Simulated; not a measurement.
# FeAlF5, r2SCAN +U: a self-consistent calculation at fixed positions

Program: an electronic-structure code (development build), plane waves with its own PAW datasets. The cell is strained, with displaced atoms. It was generated, and needn't be a real material.

## Input

Lengths are in Å, energies in eV and positions fractional. Keys for the starting density, mixing and convergence are left out.

```yaml
crystal:
  lattice:
    - [-0.006601, 0.003696, 3.586189]
    - [3.728936, -3.112017, 1.78298]
    - [3.750446, 3.129873, -1.796765]
  atoms:
    - { symbol: Fe, position: [0.991344, 0.999299, 0.001822] }
    - { symbol: Al, position: [0.003958, 0.494067, 0.498826] }
    - { symbol: F, position: [0.984315, 0.747022, 0.743129] }
    - { symbol: F, position: [0.997617, 0.258456, 0.250422] }
    - { symbol: F, position: [0.503943, 0.498398, 0.499352] }
    - { symbol: F, position: [0.712753, 0.791696, 0.212452] }
    - { symbol: F, position: [0.291998, 0.209108, 0.787582] }
kpoints:
  mp_grid: { grid: [6, 4, 4], shift: [0.5, 0.5, 0.0] }
magnetization:
  spin_polarized: true
scf:
  occupations: { method: gaussian, width: 0.18 }
hamiltonian:
  pseudopotentials: { kind: paw }
  xc: r2scan
  hubbard:
    projectors: all-electron-ortho-atomic
    sites: [{ species: Fe, l: d, u_eff: 1.35 }]
basis:
  ecutwfc: 500
```

## Result

- Free energy: -9082.8203 eV per cell, -1297.5458 eV per atom (its zero depends on the PAW datasets)
- Energy extrapolated to zero smearing: -9082.8203 eV per cell
- Valence electrons: 54
- k-points at the start of the run: 48
- Spin: collinear
- Total spin moment of the cell: about 4.0 μB

Electrons near each atom are the smooth valence density's integral over a sphere (radii in Å: Fe 1.40, Al 1.40, F 0.96). The spheres may overlap, only waves up to 11 Å⁻¹ are summed, and the values aren't ionic charges. The spin moments are the program's own, from other spheres that don't overlap.

| Atom | Electrons | Spin moment, μB |
|---|---|---|
| Fe 1 | 15.33 | 3.36 |
| Al 2 | 4.53 | 0.00 |
| F 3 | 6.81 | 0.05 |
| F 4 | 6.82 | 0.05 |
| F 5 | 6.86 | 0.00 |
| F 6 | 6.80 | 0.04 |
| F 7 | 6.80 | 0.04 |

Eigenvalues of the Hubbard occupation matrices (spin up; spin down):

- Fe 1 3d: 0.98 1.00 1.00 1.00 1.00; 0.04 0.04 0.04 0.10 0.99

Long-wave Fourier components of the smooth valence density, as its integral over the cell times exp(-iG·r), in electrons:

| h k l | d, Å | Re | Im |
|---|---|---|---|
| 0 0 1 | 4.805 | 8.48 | -0.19 |
| 0 1 0 | 4.783 | 8.60 | -0.04 |
| 0 1 1 | 3.740 | 19.2 | -0.03 |
| 1 0 -1 | 3.238 | 5.67 | 0.80 |
| 1 1 0 | 3.229 | 4.57 | 0.76 |
| 0 1 -1 | 3.123 | 18.8 | -0.17 |
| 1 0 0 | 3.113 | 14.7 | 1.43 |
| 1 1 -1 | 3.107 | 14.7 | 1.18 |
| 0 0 2 | 2.403 | -3.35 | -0.57 |
| 1 0 -2 | 2.397 | -6.48 | 0.80 |
| 1 -1 -1 | 2.393 | -6.90 | 0.31 |
| 1 1 1 | 2.391 | -6.39 | 0.00 |
| 0 2 0 | 2.391 | -3.11 | 0.57 |
| 1 2 0 | 2.383 | -6.80 | 0.50 |

This state isn't known to be the ground state.
